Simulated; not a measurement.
# NiSn2, a composed functional: a self-consistent calculation at fixed positions

Program: an electronic-structure code (development build), plane waves with its own PAW datasets. The cell is a known structure type with other elements put in, then strained and with its atoms displaced. It was generated, and needn't be a real material.

## Input

Lengths are in Å, energies in eV and positions fractional. Keys for the starting density, mixing and convergence are left out.

```yaml
crystal:
  lattice:
    - [3.445308, 0.002076, -0.000266]
    - [-1.720856, 2.983236, -0.002346]
    - [-0.000439, -0.004722, 5.684]
  atoms:
    - { symbol: Ni, position: [0.989362, 0.051123, 0.950105] }
    - { symbol: Sn, position: [0.261653, 0.659161, 0.31068] }
    - { symbol: Sn, position: [0.582676, 0.217574, 0.700527] }
kpoints:
  mp_grid: { grid: [4, 4, 2], shift: [0, 0, 0] }
magnetization:
  spin_polarized: false
scf:
  occupations: { method: fermi_dirac, width: 0.0148 }
hamiltonian:
  pseudopotentials: { kind: paw }
  xc: { preset: r2scan0, exx: 0.245 }
basis:
  ecutwfc: 500
```

## Result

The hybrid ran on the mesh above. Its free energy and density were then corrected to a 6×6×3 mesh, by adding the change that an r2SCAN run showed between the two meshes.

- Free energy: -17918.1983 eV per cell, -5972.7328 eV per atom (its zero depends on the PAW datasets)
- Valence electrons: 46
- k-points at the start of the run: 20
- Spin: not polarised

Electrons near each atom are the smooth valence density's integral over a sphere (radii in Å: Ni 1.38, Sn 1.40). The spheres may overlap, only waves up to 11 Å⁻¹ are summed, and the values aren't ionic charges.

| Atom | Electrons |
|---|---|
| Ni 1 | 17.89 |
| Sn 2 | 12.23 |
| Sn 3 | 12.52 |

Long-wave Fourier components of the smooth valence density, as its integral over the cell times exp(-iG·r), in electrons:

| h k l | d, Å | Re | Im |
|---|---|---|---|
| 0 0 1 | 5.684 | 7.82 | 5.42 |
| 1 0 0 | 2.985 | 6.05 | -3.18 |
| 0 1 0 | 2.984 | 10.3 | -5.52 |
| 1 -1 0 | 2.982 | 0.82 | 3.99 |
| 0 0 2 | 2.842 | -1.09 | 8.75 |
| 1 0 -1 | 2.644 | 24.7 | 3.89 |
| 0 1 -1 | 2.644 | -1.12 | -12.8 |
| 1 0 1 | 2.642 | 3.93 | 0.90 |
| 1 -1 1 | 2.642 | 22.6 | 9.16 |
| 0 1 1 | 2.640 | 26.2 | 4.84 |
| 1 -1 -1 | 2.640 | 7.25 | 0.17 |
| 0 1 -2 | 2.060 | 13.7 | -5.10 |
| 1 0 -2 | 2.059 | 7.85 | -6.52 |
| 1 -1 2 | 2.058 | 6.99 | 9.20 |

This state isn't known to be the ground state.
